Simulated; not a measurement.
# Si4Fe4U4, PBE: a self-consistent calculation at fixed positions

Program: an electronic-structure code (development build), plane waves with its own PAW datasets. The cell matches entry 1531075 of the Crystallography Open Database, at 1.016 times its volume per atom.

## Input

Lengths are in Å, energies in eV and positions fractional. Keys for the starting density, mixing and convergence are left out.

```yaml
crystal:
  lattice:
    - [7.033624, 0.0, 0.0]
    - [0.0, 4.081834, 0.0]
    - [0.0, 0.0, 6.892871]
  atoms:
    - { symbol: Si, position: [0.1969, 0.25, 0.1115] }
    - { symbol: Si, position: [0.3031, 0.75, 0.6115] }
    - { symbol: Si, position: [0.6969, 0.25, 0.3885] }
    - { symbol: Si, position: [0.8031, 0.75, 0.8885] }
    - { symbol: Fe, position: [0.3601, 0.25, 0.4232] }
    - { symbol: Fe, position: [0.1399, 0.75, 0.9232] }
    - { symbol: Fe, position: [0.8601, 0.25, 0.0768] }
    - { symbol: Fe, position: [0.6399, 0.75, 0.5768] }
    - { symbol: U, position: [0.0086, 0.25, 0.676] }
    - { symbol: U, position: [0.4914, 0.75, 0.176] }
    - { symbol: U, position: [0.5086, 0.25, 0.824] }
    - { symbol: U, position: [0.9914, 0.75, 0.324] }
kpoints:
  mp_grid: { grid: [3, 5, 3], shift: [0.0, 0.0, 0.0] }
magnetization:
  spin_polarized: false
scf:
  occupations: { method: fermi_dirac }
  lower_state_search: "off"
hamiltonian:
  pseudopotentials: { kind: paw }
  xc: pbe
basis:
  ecutwfc: 420
```

## Result

- Free energy: -76832.2262 eV per cell, -6402.6855 eV per atom (its zero depends on the PAW datasets)
- Energy extrapolated to zero smearing: -76831.8148 eV per cell
- Valence electrons: 136
- k-points at the start of the run: 12
- Spin: not polarised

Electrons near each atom are the smooth valence density's integral over a sphere (radii in Å: Si 1.40, Fe 1.40, U 1.40). The spheres may overlap, only waves up to 11 Å⁻¹ are summed, and the values aren't ionic charges.

| Atom | Electrons |
|---|---|
| Si 1 | 3.77 |
| Si 2 | 3.77 |
| Si 3 | 3.77 |
| Si 4 | 3.77 |
| Fe 5 | 16.07 |
| Fe 6 | 16.07 |
| Fe 7 | 16.07 |
| Fe 8 | 16.07 |
| U 9 | 11.04 |
| U 10 | 11.04 |
| U 11 | 11.04 |
| U 12 | 11.04 |

Long-wave Fourier components of the smooth valence density, as the integral over the cell of the density times exp(-iG·r), in electrons:

| h k l | d, Å | Re | Im |
|---|---|---|---|
| 1 0 1 | 4.923 | 16.9 | 0.00 |
| 1 0 -1 | 4.923 | 16.9 | 0.00 |
| 2 0 0 | 3.517 | 13.0 | 0.00 |
| 0 1 1 | 3.512 | -2.78 | 0.00 |
| 0 1 -1 | 3.512 | 2.78 | 0.00 |
| 0 0 2 | 3.446 | 13.0 | 0.00 |
| 1 1 1 | 3.142 | 29.1 | 0.00 |
| 1 1 -1 | 3.142 | 29.1 | 0.00 |
| 1 -1 1 | 3.142 | -29.1 | 0.00 |
| 1 -1 -1 | 3.142 | -29.1 | 0.00 |
| 2 0 1 | 3.133 | 21.8 | 0.00 |
| 2 0 -1 | 3.133 | -21.8 | 0.00 |
| 1 0 2 | 3.095 | 24.1 | 0.00 |
| 1 0 -2 | 3.095 | -24.1 | 0.00 |

This state isn't known to be the ground state. Spin polarisation was switched off, and a magnetic state may lie much lower.
